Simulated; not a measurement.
# Na6P2Se8, r2SCAN: a self-consistent calculation at fixed positions

Program: an electronic-structure code (development build), plane waves with its own PAW datasets. The cell is a known structure type with other elements put in, at an estimated volume. It was generated, and needn't be a real material.

## Input

Lengths are in Å, energies in eV and positions fractional. Keys for the starting density, mixing and convergence are left out.

```yaml
crystal:
  lattice:
    - [7.239963, 0.0, 0.0]
    - [0.0, 7.239963, 0.0]
    - [0.0, 0.0, 7.369496]
  atoms:
    - { symbol: Na, position: [0.0, 0.5, 0.4281] }
    - { symbol: Na, position: [0.5, 0.0, 0.5719] }
    - { symbol: Na, position: [0.5, 0.0, 0.0719] }
    - { symbol: Na, position: [0.0, 0.5, 0.9281] }
    - { symbol: Na, position: [0.0, 0.0, 0.0] }
    - { symbol: Na, position: [0.5, 0.5, 0.5] }
    - { symbol: P, position: [0.0, 0.0, 0.5] }
    - { symbol: P, position: [0.5, 0.5, 0.0] }
    - { symbol: Se, position: [0.31409, 0.34547, 0.16605] }
    - { symbol: Se, position: [0.34547, 0.68591, 0.83395] }
    - { symbol: Se, position: [0.68591, 0.65453, 0.16605] }
    - { symbol: Se, position: [0.65453, 0.31409, 0.83395] }
    - { symbol: Se, position: [0.81409, 0.15453, 0.33395] }
    - { symbol: Se, position: [0.84547, 0.81409, 0.66605] }
    - { symbol: Se, position: [0.18591, 0.84547, 0.33395] }
    - { symbol: Se, position: [0.15453, 0.18591, 0.66605] }
kpoints:
  mp_grid: { grid: [3, 3, 3], shift: [0.0, 0.0, 0.5] }
magnetization:
  spin_polarized: false
scf:
  occupations: { method: gaussian, width: 0.1886 }
  lower_state_search: "off"
hamiltonian:
  pseudopotentials: { kind: paw }
  xc: r2scan
basis:
  ecutwfc: 500
```

## Result

- Free energy: -54289.1226 eV per cell, -3393.0702 eV per atom (its zero depends on the PAW datasets)
- Energy extrapolated to zero smearing: -54289.1226 eV per cell
- Valence electrons: 192
- k-points at the start of the run: 6
- Spin: not polarised

Electrons near each atom are the smooth valence density's integral over a sphere (radii in Å: Na 1.40, P 1.39, Se 1.40). The spheres may overlap, only waves up to 11 Å⁻¹ are summed, and the values aren't ionic charges.

| Atom | Electrons |
|---|---|
| Na 1 | 8.23 |
| Na 2 | 8.23 |
| Na 3 | 8.23 |
| Na 4 | 8.23 |
| Na 5 | 8.19 |
| Na 6 | 8.19 |
| P 7 | 5.47 |
| P 8 | 5.47 |
| Se 9 | 15.24 |
| Se 10 | 15.24 |
| Se 11 | 15.24 |
| Se 12 | 15.24 |
| Se 13 | 15.24 |
| Se 14 | 15.24 |
| Se 15 | 15.24 |
| Se 16 | 15.24 |

Long-wave Fourier components of the smooth valence density, as the integral over the cell of the density times exp(-iG·r), in electrons:

| h k l | d, Å | Re | Im |
|---|---|---|---|
| 0 1 1 | 5.165 | -17.9 | 0.00 |
| 0 1 -1 | 5.165 | -17.9 | 0.00 |
| 1 0 1 | 5.165 | -17.9 | 0.00 |
| 1 0 -1 | 5.165 | -17.9 | 0.00 |
| 1 1 0 | 5.119 | 15.6 | 0.00 |
| 1 -1 0 | 5.119 | 15.6 | 0.00 |
| 0 0 2 | 3.685 | -11.8 | 0.00 |
| 0 2 0 | 3.620 | -4.17 | 0.00 |
| 2 0 0 | 3.620 | -4.17 | 0.00 |
| 0 1 2 | 3.284 | 0.00 | -14.7 |
| 0 1 -2 | 3.284 | 0.00 | 14.7 |
| 1 0 2 | 3.284 | 0.00 | 14.7 |
| 1 0 -2 | 3.284 | 0.00 | -14.7 |
| 0 2 1 | 3.249 | 0.00 | -13.2 |

This state isn't known to be the ground state.
